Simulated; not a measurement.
# Tl6Pt6, PBEsol: a self-consistent calculation at fixed positions

Program: an electronic-structure code (development build), plane waves with its own PAW datasets. The cell is a slab in vacuum. It was generated, and needn't be a real material.

## Input

Lengths are in Å, energies in eV and positions fractional. Keys for the starting density, mixing and convergence are left out.

```yaml
crystal:
  lattice:
    - [4.777517, 0.0, 0.0]
    - [-0.01819, -5.637444, 0.0]
    - [0.0, 0.0, 17.957826]
  atoms:
    - { symbol: Tl, position: [0.003208, 0.653808, 0.096566] }
    - { symbol: Tl, position: [0.960734, 0.196244, 0.359148] }
    - { symbol: Tl, position: [0.989192, 0.167875, 0.083026] }
    - { symbol: Tl, position: [0.956686, 0.696467, 0.35242] }
    - { symbol: Tl, position: [0.942289, 0.898364, 0.226746] }
    - { symbol: Tl, position: [0.967527, 0.444575, 0.504715] }
    - { symbol: Pt, position: [0.000279, 0.434041, 0.222904] }
    - { symbol: Pt, position: [0.914434, 0.961922, 0.499031] }
    - { symbol: Pt, position: [0.506346, 0.411355, 0.039727] }
    - { symbol: Pt, position: [0.449921, 0.948174, 0.32217] }
    - { symbol: Pt, position: [0.498772, 0.917389, 0.136865] }
    - { symbol: Pt, position: [0.459804, 0.438682, 0.406138] }
kpoints:
  mp_grid: { grid: [4, 3, 1], shift: [0.5, 0.0, 0.0] }
magnetization:
  spin_polarized: false
scf:
  occupations: { method: fermi_dirac }
  lower_state_search: "off"
hamiltonian:
  pseudopotentials: { kind: paw }
  xc: pbesol
basis:
  ecutwfc: 420
```

## Result

- Free energy: -142065.5542 eV per cell, -11838.7962 eV per atom (its zero depends on the PAW datasets)
- Energy extrapolated to zero smearing: -142065.4181 eV per cell
- Valence electrons: 186
- k-points at the start of the run: 6
- Spin: not polarised

Electrons near each atom are the smooth valence density's integral over a sphere (radii in Å: Tl 1.40, Pt 1.40). The spheres may overlap, only waves up to 11 Å⁻¹ are summed, and the values aren't ionic charges.

| Atom | Electrons |
|---|---|
| Tl 1 | 11.51 |
| Tl 2 | 11.52 |
| Tl 3 | 11.39 |
| Tl 4 | 11.58 |
| Tl 5 | 11.64 |
| Tl 6 | 11.29 |
| Pt 7 | 17.00 |
| Pt 8 | 16.72 |
| Pt 9 | 16.70 |
| Pt 10 | 16.81 |
| Pt 11 | 16.78 |
| Pt 12 | 16.77 |

Long-wave Fourier components of the smooth valence density, as its integral over the cell times exp(-iG·r), in electrons:

| h k l | d, Å | Re | Im |
|---|---|---|---|
| 0 0 1 | 17.958 | -13.5 | -107 |
| 0 0 2 | 8.979 | 14.3 | -3.79 |
| 0 0 3 | 5.986 | -5.17 | -37.2 |
| 0 1 0 | 5.637 | -0.73 | -1.76 |
| 0 1 1 | 5.379 | 0.30 | -6.80 |
| 0 1 -1 | 5.379 | -11.1 | 4.80 |
| 1 0 0 | 4.777 | 26.9 | 10.7 |
| 0 1 2 | 4.774 | -10.8 | -19.1 |
| 0 1 -2 | 4.774 | -20.2 | -10.8 |
| 1 0 1 | 4.617 | -17.5 | -19.1 |
| 1 0 -1 | 4.617 | -20.5 | 7.22 |
| 0 0 4 | 4.489 | -5.28 | -21.3 |
| 1 0 2 | 4.218 | -0.43 | -2.39 |
| 1 0 -2 | 4.218 | -7.41 | 15.9 |

This state isn't known to be the ground state.
